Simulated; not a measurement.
# Pt4Si4Sr4, r2SCAN: a self-consistent calculation at fixed positions

Program: an electronic-structure code (development build), plane waves with its own PAW datasets. The cell is a known structure type with other elements put in, at an estimated volume. It was generated, and needn't be a real material.

## Input

Lengths are in Å, energies in eV and positions fractional. Keys for the starting density, mixing and convergence are left out.

```yaml
crystal:
  lattice:
    - [7.351209, 0.0, 0.0]
    - [0.0, 4.528513, 0.0]
    - [0.0, 0.0, 7.692526]
  atoms:
    - { symbol: Pt, position: [0.29831, 0.25, 0.39391] }
    - { symbol: Pt, position: [0.20169, 0.75, 0.89391] }
    - { symbol: Pt, position: [0.79831, 0.25, 0.10609] }
    - { symbol: Pt, position: [0.70169, 0.75, 0.60609] }
    - { symbol: Si, position: [0.16234, 0.25, 0.07482] }
    - { symbol: Si, position: [0.33766, 0.75, 0.57482] }
    - { symbol: Si, position: [0.66234, 0.25, 0.42518] }
    - { symbol: Si, position: [0.83766, 0.75, 0.92518] }
    - { symbol: Sr, position: [0.0183, 0.25, 0.68232] }
    - { symbol: Sr, position: [0.4817, 0.75, 0.18232] }
    - { symbol: Sr, position: [0.5183, 0.25, 0.81768] }
    - { symbol: Sr, position: [0.9817, 0.75, 0.31768] }
kpoints:
  mp_grid: { grid: [3, 4, 3], shift: [0.5, 0.5, 0.0] }
magnetization:
  spin_polarized: false
scf:
  occupations: { method: fermi_dirac }
  lower_state_search: "off"
hamiltonian:
  pseudopotentials: { kind: paw }
  xc: r2scan
basis:
  ecutwfc: 500
```

## Result

- Free energy: -66933.5739 eV per cell, -5577.7978 eV per atom (its zero depends on the PAW datasets)
- Energy extrapolated to zero smearing: -66933.4798 eV per cell
- Valence electrons: 128
- k-points at the start of the run: 8
- Spin: not polarised

Electrons near each atom are the smooth valence density's integral over a sphere (radii in Å: Pt 1.40, Si 1.40, Sr 1.40). The spheres may overlap, only waves up to 11 Å⁻¹ are summed, and the values aren't ionic charges.

| Atom | Electrons |
|---|---|
| Pt 1 | 17.03 |
| Pt 2 | 17.03 |
| Pt 3 | 17.03 |
| Pt 4 | 17.03 |
| Si 5 | 3.19 |
| Si 6 | 3.19 |
| Si 7 | 3.19 |
| Si 8 | 3.19 |
| Sr 9 | 8.13 |
| Sr 10 | 8.13 |
| Sr 11 | 8.13 |
| Sr 12 | 8.13 |

Long-wave Fourier components of the smooth valence density, as the integral over the cell of the density times exp(-iG·r), in electrons:

| h k l | d, Å | Re | Im |
|---|---|---|---|
| 1 0 1 | 5.315 | 7.18 | 0.00 |
| 1 0 -1 | 5.315 | 7.18 | 0.00 |
| 0 1 1 | 3.902 | -14.3 | 0.00 |
| 0 1 -1 | 3.902 | 14.3 | 0.00 |
| 0 0 2 | 3.846 | 0.75 | 0.00 |
| 2 0 0 | 3.676 | -23.2 | 0.00 |
| 1 1 1 | 3.447 | 33.3 | 0.00 |
| 1 1 -1 | 3.447 | 33.3 | 0.00 |
| 1 -1 1 | 3.447 | -33.3 | 0.00 |
| 1 -1 -1 | 3.447 | -33.3 | 0.00 |
| 1 0 2 | 3.408 | 39.3 | 0.00 |
| 1 0 -2 | 3.408 | -39.3 | 0.00 |
| 2 0 1 | 3.317 | 18.9 | 0.00 |
| 2 0 -1 | 3.317 | -18.9 | 0.00 |

This state isn't known to be the ground state.
